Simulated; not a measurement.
# Cd2ZnRuS4, a composed functional: a self-consistent calculation at fixed positions

Program: an electronic-structure code (development build), plane waves with its own PAW datasets. The cell is a known structure type with other elements put in, at an estimated volume. It was generated, and needn't be a real material.

## Input

Lengths are in Å, energies in eV and positions fractional. Keys for the starting density, mixing and convergence are left out.

```yaml
crystal:
  lattice:
    - [0.0, 5.574361, 0.0]
    - [5.574361, 0.0, 0.0]
    - [2.787181, 2.787181, -5.564719]
  atoms:
    - { symbol: Cd, position: [0.0, 0.0, 0.0] }
    - { symbol: Cd, position: [0.75, 0.25, 0.5] }
    - { symbol: Zn, position: [0.25, 0.75, 0.5] }
    - { symbol: Ru, position: [0.5, 0.5, 0.0] }
    - { symbol: S, position: [0.37161, 0.88441, 0.74358] }
    - { symbol: S, position: [0.11559, 0.11519, 0.25642] }
    - { symbol: S, position: [0.88481, 0.37201, 0.74358] }
    - { symbol: S, position: [0.62799, 0.62839, 0.25642] }
kpoints:
  mp_grid: { grid: [4, 4, 3], shift: [0.5, 0.5, 0.0] }
magnetization:
  spin_polarized: false
scf:
  occupations: { method: fermi_dirac }
  lower_state_search: "off"
hamiltonian:
  pseudopotentials: { kind: paw }
  xc: { exchange: { pbe: 0.34, b88: 0.66 }, correlation: pbe }
basis:
  ecutwfc: 420
```

## Result

- Free energy: -29366.9716 eV per cell, -3670.8715 eV per atom (its zero depends on the PAW datasets)
- Energy extrapolated to zero smearing: -29366.8395 eV per cell
- Valence electrons: 92
- k-points at the start of the run: 24
- Spin: not polarised

Electrons near each atom are the smooth valence density's integral over a sphere (radii in Å: Cd 1.40, Zn 1.40, Ru 1.40, S 1.32). The spheres may overlap, only waves up to 11 Å⁻¹ are summed, and the values aren't ionic charges.

| Atom | Electrons |
|---|---|
| Cd 1 | 19.03 |
| Cd 2 | 19.05 |
| Zn 3 | 11.29 |
| Ru 4 | 14.87 |
| S 5 | 5.47 |
| S 6 | 5.47 |
| S 7 | 5.47 |
| S 8 | 5.47 |

Long-wave Fourier components of the smooth valence density, as its integral over the cell times exp(-iG·r), in electrons:

| h k l | d, Å | Re | Im |
|---|---|---|---|
| 0 0 1 | 5.565 | 2.29 | 0.00 |
| 0 1 1 | 4.984 | 4.36 | 6.68 |
| 1 0 0 | 4.984 | 4.36 | 6.68 |
| 1 0 1 | 4.984 | 4.36 | -6.68 |
| 0 1 0 | 4.984 | 4.36 | -6.68 |
| 1 1 1 | 3.942 | 2.25 | 0.00 |
| 1 -1 0 | 3.942 | 2.25 | 0.00 |
| 1 -1 -1 | 3.216 | 47.0 | 11.8 |
| 1 1 2 | 3.216 | 47.0 | 11.8 |
| 1 -1 1 | 3.216 | 47.0 | -11.8 |
| 1 1 0 | 3.216 | 47.0 | -11.8 |
| 0 1 2 | 3.088 | 3.48 | -5.19 |
| 0 1 -1 | 3.088 | 3.48 | 5.19 |
| 1 0 2 | 3.088 | 3.48 | 5.19 |

This state isn't known to be the ground state.
